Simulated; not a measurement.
# InPd2Er, r2SCAN: a self-consistent calculation at fixed positions

Program: an electronic-structure code (development build), plane waves with its own PAW datasets. The cell is strained, with displaced atoms. It was generated, and needn't be a real material.

## Input

Lengths are in Å, energies in eV and positions fractional. Keys for the starting density, mixing and convergence are left out.

```yaml
crystal:
  lattice:
    - [-0.05074, 3.194682, 3.232873]
    - [3.342278, -0.118851, 3.300984]
    - [3.247277, 3.167792, -0.023851]
  atoms:
    - { symbol: In, position: [0.996908, 0.001917, 0.994111] }
    - { symbol: Pd, position: [0.246207, 0.242349, 0.264283] }
    - { symbol: Pd, position: [0.74763, 0.757387, 0.744749] }
    - { symbol: Er, position: [0.495363, 0.504595, 0.519311] }
kpoints:
  mp_grid: { grid: [5, 5, 5], shift: [0.5, 0.0, 0.0] }
magnetization:
  spin_polarized: false
scf:
  occupations: { method: fermi_dirac, width: 0.0189 }
  lower_state_search: standard
hamiltonian:
  pseudopotentials: { kind: paw }
  xc: r2scan
basis:
  ecutwfc: 500
```

## Result

- Free energy: -31682.6352 eV per cell, -7920.6588 eV per atom (its zero depends on the PAW datasets)
- Energy extrapolated to zero smearing: -31682.6200 eV per cell
- Valence electrons: 71
- k-points at the start of the run: 63
- Spin: not polarised

Electrons near each atom are the smooth valence density's integral over a sphere (radii in Å: In 1.40, Pd 1.40, Er 1.40). The spheres may overlap, only waves up to 11 Å⁻¹ are summed, and the values aren't ionic charges.

| Atom | Electrons |
|---|---|
| In 1 | 11.65 |
| Pd 2 | 17.45 |
| Pd 3 | 17.46 |
| Er 4 | 20.18 |

Long-wave Fourier components of the smooth valence density, as its integral over the cell times exp(-iG·r), in electrons:

| h k l | d, Å | Re | Im |
|---|---|---|---|
| 0 1 0 | 3.895 | -6.28 | 0.37 |
| 1 0 0 | 3.789 | -7.41 | -0.30 |
| 0 0 1 | 3.749 | -9.07 | 2.38 |
| 1 1 1 | 3.711 | -7.12 | 2.38 |
| 0 1 1 | 3.317 | -1.68 | -1.42 |
| 1 1 0 | 3.278 | -1.44 | -0.44 |
| 1 0 1 | 3.237 | -1.50 | -0.72 |
| 1 -1 0 | 2.370 | 36.6 | 1.23 |
| 1 2 1 | 2.346 | 36.1 | -1.74 |
| 0 1 -1 | 2.336 | 35.9 | 1.35 |
| 1 0 -1 | 2.317 | 35.5 | 2.54 |
| 2 1 1 | 2.272 | 34.9 | -0.52 |
| 1 1 2 | 2.268 | 34.4 | -2.99 |
| 0 2 1 | 2.031 | -5.90 | 1.94 |

This state isn't known to be the ground state.
